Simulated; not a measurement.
# Fe2K2S4, r2SCAN: a self-consistent calculation at fixed positions

Program: an electronic-structure code (development build), plane waves with its own PAW datasets. The cell matches entry 1008340 of the Crystallography Open Database, at 1.037 times its volume per atom.

## Input

Lengths are in Å, energies in eV and positions fractional. Keys for the starting density, mixing and convergence are left out.

```yaml
crystal:
  lattice:
    - [3.55693627, 5.66893045, 0.0]
    - [3.55693627, -5.66893045, 0.0]
    - [2.15724035, 0.0, -5.009055]
  atoms:
    - { symbol: Fe, position: [0.999, 0.001, 0.75] }
    - { symbol: Fe, position: [0.001, 0.999, 0.25] }
    - { symbol: K, position: [0.35, 0.65, 0.75] }
    - { symbol: K, position: [0.65, 0.35, 0.25] }
    - { symbol: S, position: [0.313, 0.083, 0.878] }
    - { symbol: S, position: [0.917, 0.687, 0.622] }
    - { symbol: S, position: [0.687, 0.917, 0.122] }
    - { symbol: S, position: [0.083, 0.313, 0.378] }
kpoints:
  mp_grid: { grid: [3, 3, 4], shift: [0.0, 0.0, 0.5] }
magnetization:
  spin_polarized: true
scf:
  occupations: { method: fermi_dirac }
hamiltonian:
  pseudopotentials: { kind: paw }
  xc: r2scan
basis:
  ecutwfc: 500
```

## Result

- Free energy: -15688.0788 eV per cell, -1961.0099 eV per atom (its zero depends on the PAW datasets)
- Energy extrapolated to zero smearing: -15688.0783 eV per cell
- Valence electrons: 74
- k-points at the start of the run: 18 (the crystal's symmetry wasn't imposed)
- Spin: collinear
- Total spin moment of the cell: about 0.0 μB

Electrons near each atom are the smooth valence density's integral over a sphere (radii in Å: Fe 1.40, K 1.40, S 1.32). The spheres may overlap, only waves up to 11 Å⁻¹ are summed, and the values aren't ionic charges. The spin moments are the program's own, from other spheres that don't overlap.

| Atom | Electrons | Spin moment, μB |
|---|---|---|
| Fe 1 | 15.64 | -3.34 |
| Fe 2 | 15.64 | 3.34 |
| K 3 | 7.82 | 0.00 |
| K 4 | 7.82 | 0.00 |
| S 5 | 5.37 | -0.03 |
| S 6 | 5.37 | -0.03 |
| S 7 | 5.37 | 0.03 |
| S 8 | 5.37 | 0.03 |

Long-wave Fourier components of the smooth valence density, as its integral over the cell times exp(-iG·r), in electrons:

| h k l | d, Å | Re | Im |
|---|---|---|---|
| 1 -1 0 | 5.669 | 26.4 | 0.00 |
| 0 1 0 | 5.661 | 24.5 | 0.00 |
| 1 0 0 | 5.661 | 24.5 | 0.00 |
| 0 1 1 | 4.618 | -5.37 | 0.00 |
| 1 0 1 | 4.618 | 5.37 | 0.00 |
| 1 -1 1 | 3.754 | -1.66 | 0.00 |
| 1 -1 -1 | 3.754 | 1.66 | 0.00 |
| 1 -2 0 | 3.271 | 31.6 | 0.00 |
| 2 -1 0 | 3.271 | 31.6 | 0.00 |
| 1 1 0 | 3.267 | 25.0 | 0.00 |
| 0 1 -1 | 3.240 | 15.8 | 0.00 |
| 1 0 -1 | 3.240 | -15.8 | 0.00 |
| 1 -2 -1 | 3.027 | 1.32 | 0.00 |
| 2 -1 1 | 3.027 | -1.32 | 0.00 |

This state isn't known to be the ground state.
